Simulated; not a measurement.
# O2B2H2, PBE: a self-consistent calculation at fixed positions

Program: an electronic-structure code (development build), plane waves with its own PAW datasets. The cell is a known structure type with other elements put in, at an estimated volume. It was generated, and needn't be a real material.

## Input

Lengths are in Å, energies in eV and positions fractional. Keys for the starting density, mixing and convergence are left out.

```yaml
crystal:
  lattice:
    - [2.788635, 0.0, 0.0]
    - [0.0, 2.783763, 0.0]
    - [1.117038, 0.0, 4.635428]
  atoms:
    - { symbol: O, position: [0.937, 0.25, 0.227] }
    - { symbol: O, position: [0.063, 0.75, 0.773] }
    - { symbol: B, position: [0.491, 0.25, 0.829] }
    - { symbol: B, position: [0.509, 0.75, 0.171] }
    - { symbol: H, position: [0.668, 0.25, 0.386] }
    - { symbol: H, position: [0.332, 0.75, 0.614] }
kpoints:
  mp_grid: { grid: [7, 6, 4], shift: [0.5, 0.0, 0.5] }
magnetization:
  spin_polarized: false
scf:
  occupations: { method: fermi_dirac }
  lower_state_search: "off"
hamiltonian:
  pseudopotentials: { kind: paw }
  xc: pbe
basis:
  ecutwfc: 420
```

## Result

- Free energy: -1467.7175 eV per cell, -244.6196 eV per atom (its zero depends on the PAW datasets)
- Energy extrapolated to zero smearing: -1467.6978 eV per cell
- Valence electrons: 20
- k-points at the start of the run: 56
- Spin: not polarised

Electrons near each atom are the smooth valence density's integral over a sphere (radii in Å: O 0.95, B 1.15, H 0.66). The spheres may overlap, only waves up to 11 Å⁻¹ are summed, and the values aren't ionic charges.

| Atom | Electrons |
|---|---|
| O 1 | 5.86 |
| O 2 | 5.86 |
| B 3 | 2.53 |
| B 4 | 2.53 |
| H 5 | 1.19 |
| H 6 | 1.19 |

Long-wave Fourier components of the smooth valence density, as its integral over the cell times exp(-iG·r), in electrons:

| h k l | d, Å | Re | Im |
|---|---|---|---|
| 0 0 1 | 4.635 | 2.33 | 0.00 |
| 1 0 0 | 2.711 | 4.93 | 0.00 |
| 1 0 1 | 2.623 | 4.01 | 0.00 |
| 0 1 1 | 2.386 | -6.60 | 0.00 |
| 0 1 -1 | 2.386 | 6.60 | 0.00 |
| 0 0 2 | 2.318 | -7.37 | 0.00 |
| 1 0 -1 | 2.133 | -2.44 | 0.00 |
| 1 0 2 | 2.010 | -4.96 | 0.00 |
| 1 1 0 | 1.942 | 2.93 | 0.00 |
| 1 -1 0 | 1.942 | -2.93 | 0.00 |
| 1 1 1 | 1.909 | -5.67 | 0.00 |
| 1 -1 1 | 1.909 | 5.67 | 0.00 |
| 0 1 2 | 1.781 | -0.49 | 0.00 |
| 0 1 -2 | 1.781 | 0.49 | 0.00 |

This state isn't known to be the ground state.
